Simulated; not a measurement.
# Hg2Gd2, a composed functional +U: a self-consistent calculation at fixed positions

Program: an electronic-structure code (development build), plane waves with its own PAW datasets. The cell is a known structure type with other elements put in, at an estimated volume. It was generated, and needn't be a real material.

## Input

Lengths are in Å, energies in eV and positions fractional. Keys for the starting density, mixing and convergence are left out.

```yaml
crystal:
  lattice:
    - [3.720478, 0.0, 0.0]
    - [0.0, 3.720478, 0.0]
    - [0.0, 0.0, 7.440956]
  atoms:
    - { symbol: Hg, position: [0.0, 0.0, 0.0], spin: 0.0 }
    - { symbol: Hg, position: [0.0, 0.0, 0.5], spin: 0.0 }
    - { symbol: Gd, position: [0.5, 0.5, 0.25], spin: 7.0 }
    - { symbol: Gd, position: [0.5, 0.5, 0.75], spin: 7.0 }
kpoints:
  mp_grid: { grid: [5, 5, 3], shift: [0.0, 0.0, 0.0] }
magnetization:
  spin_polarized: true
scf:
  occupations: { method: cold, width: 0.02 }
hamiltonian:
  pseudopotentials: { kind: paw }
  xc:
    exchange: { pbe: { weight: 1.0, kappa: 1.07, mu: 0.2305 } }
    correlation: { pbe: { weight: 1.0, beta: 0.0595 } }
  hubbard:
    projectors: all-electron-ortho-atomic
    sites: [{ species: Gd, l: f, u_eff: 7.03 }]
basis:
  ecutwfc: 420
```

## Result

- Free energy: -46399.8302 eV per cell, -11599.9576 eV per atom (its zero depends on the PAW datasets)
- Energy extrapolated to zero smearing: -46399.8301 eV per cell
- Valence electrons: 76
- k-points at the start of the run: 12
- Spin: collinear
- Total spin moment of the cell: about 15.6 μB

Electrons near each atom are the smooth valence density's integral over a sphere (radii in Å: Hg 1.40, Gd 1.40). The spheres may overlap, only waves up to 11 Å⁻¹ are summed, and the values aren't ionic charges. The spin moments are the program's own, from other spheres that don't overlap.

| Atom | Electrons | Spin moment, μB |
|---|---|---|
| Hg 1 | 18.68 | 0.05 |
| Hg 2 | 18.68 | 0.05 |
| Gd 3 | 15.67 | 7.35 |
| Gd 4 | 15.67 | 7.35 |

Long-wave Fourier components of the smooth valence density, as its integral over the cell times exp(-iG·r), in electrons:

| h k l | d, Å | Re | Im |
|---|---|---|---|
| 0 0 2 | 3.720 | 4.81 | 0.00 |
| 0 1 0 | 3.720 | 4.83 | 0.00 |
| 1 0 0 | 3.720 | 4.83 | 0.00 |
| 0 1 2 | 2.631 | 40.3 | 0.00 |
| 0 1 -2 | 2.631 | 40.3 | 0.00 |
| 1 0 2 | 2.631 | 40.3 | 0.00 |
| 1 0 -2 | 2.631 | 40.3 | 0.00 |
| 1 1 0 | 2.631 | 40.3 | 0.00 |
| 1 -1 0 | 2.631 | 40.3 | 0.00 |
| 1 1 2 | 2.148 | 2.60 | 0.00 |
| 1 1 -2 | 2.148 | 2.60 | 0.00 |
| 1 -1 2 | 2.148 | 2.60 | 0.00 |
| 1 -1 -2 | 2.148 | 2.60 | 0.00 |
| 0 0 4 | 1.860 | 25.2 | 0.00 |

This state isn't known to be the ground state.
